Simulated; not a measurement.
# LiBC4N4, HSE06: a self-consistent calculation at fixed positions

Program: an electronic-structure code (development build), plane waves with its own PAW datasets. The cell is strained, with displaced atoms. It was generated, and needn't be a real material.

## Input

Lengths are in Å, energies in eV and positions fractional. Keys for the starting density, mixing and convergence are left out.

```yaml
crystal:
  lattice:
    - [5.29706, 0.124073, -0.157726]
    - [0.124073, 5.375258, -0.112793]
    - [-0.157726, -0.112793, 5.725963]
  atoms:
    - { symbol: Li, position: [0.498304, 0.50187, 0.499934] }
    - { symbol: B, position: [0.997083, 0.002253, 0.99868] }
    - { symbol: C, position: [0.831111, 0.166784, 0.168599] }
    - { symbol: C, position: [0.167409, 0.169246, 0.828007] }
    - { symbol: C, position: [0.168143, 0.831402, 0.167556] }
    - { symbol: C, position: [0.83355, 0.833019, 0.830559] }
    - { symbol: "N", position: [0.71043, 0.286152, 0.288539] }
    - { symbol: "N", position: [0.281639, 0.289328, 0.7149] }
    - { symbol: "N", position: [0.285309, 0.713177, 0.289079] }
    - { symbol: "N", position: [0.707848, 0.711786, 0.706898] }
kpoints:
  mp_grid: { grid: [3, 2, 2], shift: [0, 0, 0] }
magnetization:
  spin_polarized: false
scf:
  occupations: { method: gaussian, width: 0.0141 }
hamiltonian:
  pseudopotentials: { kind: paw }
  xc: hse06
basis:
  ecutwfc: 420
```

## Result

The hybrid ran on the mesh above. Its free energy and density were then corrected to a 4×4×3 mesh, by adding the change that a PBE run showed between the two meshes.

- Free energy: -2899.5291 eV per cell, -289.9529 eV per atom (its zero depends on the PAW datasets)
- Valence electrons: 42
- k-points at the start of the run: 8
- Spin: not polarised

Electrons near each atom are the smooth valence density's integral over a sphere (radii in Å: Li 1.40, B 1.15, C 1.06, N 1.02). The spheres may overlap, only waves up to 11 Å⁻¹ are summed, and the values aren't ionic charges.

| Atom | Electrons |
|---|---|
| Li 1 | 3.44 |
| B 2 | 3.92 |
| C 3 | 4.90 |
| C 4 | 4.71 |
| C 5 | 4.97 |
| C 6 | 4.82 |
| N 7 | 5.39 |
| N 8 | 5.31 |
| N 9 | 5.45 |
| N 10 | 5.34 |

Long-wave Fourier components of the smooth valence density, as its integral over the cell times exp(-iG·r), in electrons:

| h k l | d, Å | Re | Im |
|---|---|---|---|
| 0 0 1 | 5.715 | 1.89 | 0.06 |
| 0 1 0 | 5.368 | 2.04 | 0.00 |
| 1 0 0 | 5.287 | 2.08 | -0.09 |
| 1 0 -1 | 3.994 | 7.52 | -0.20 |
| 0 1 -1 | 3.990 | 7.55 | -0.14 |
| 1 1 0 | 3.854 | 7.55 | -0.01 |
| 0 1 1 | 3.839 | 7.54 | -0.29 |
| 1 0 1 | 3.777 | 7.50 | 0.03 |
| 1 -1 0 | 3.685 | 7.21 | 0.34 |
| 1 1 -1 | 3.302 | 0.34 | 20.1 |
| 1 -1 -1 | 3.115 | 0.73 | -19.1 |
| 1 1 1 | 3.099 | 0.82 | -18.7 |
| 1 -1 1 | 3.080 | 0.07 | 18.8 |
| 0 0 2 | 2.858 | -12.7 | -0.08 |

This state isn't known to be the ground state.
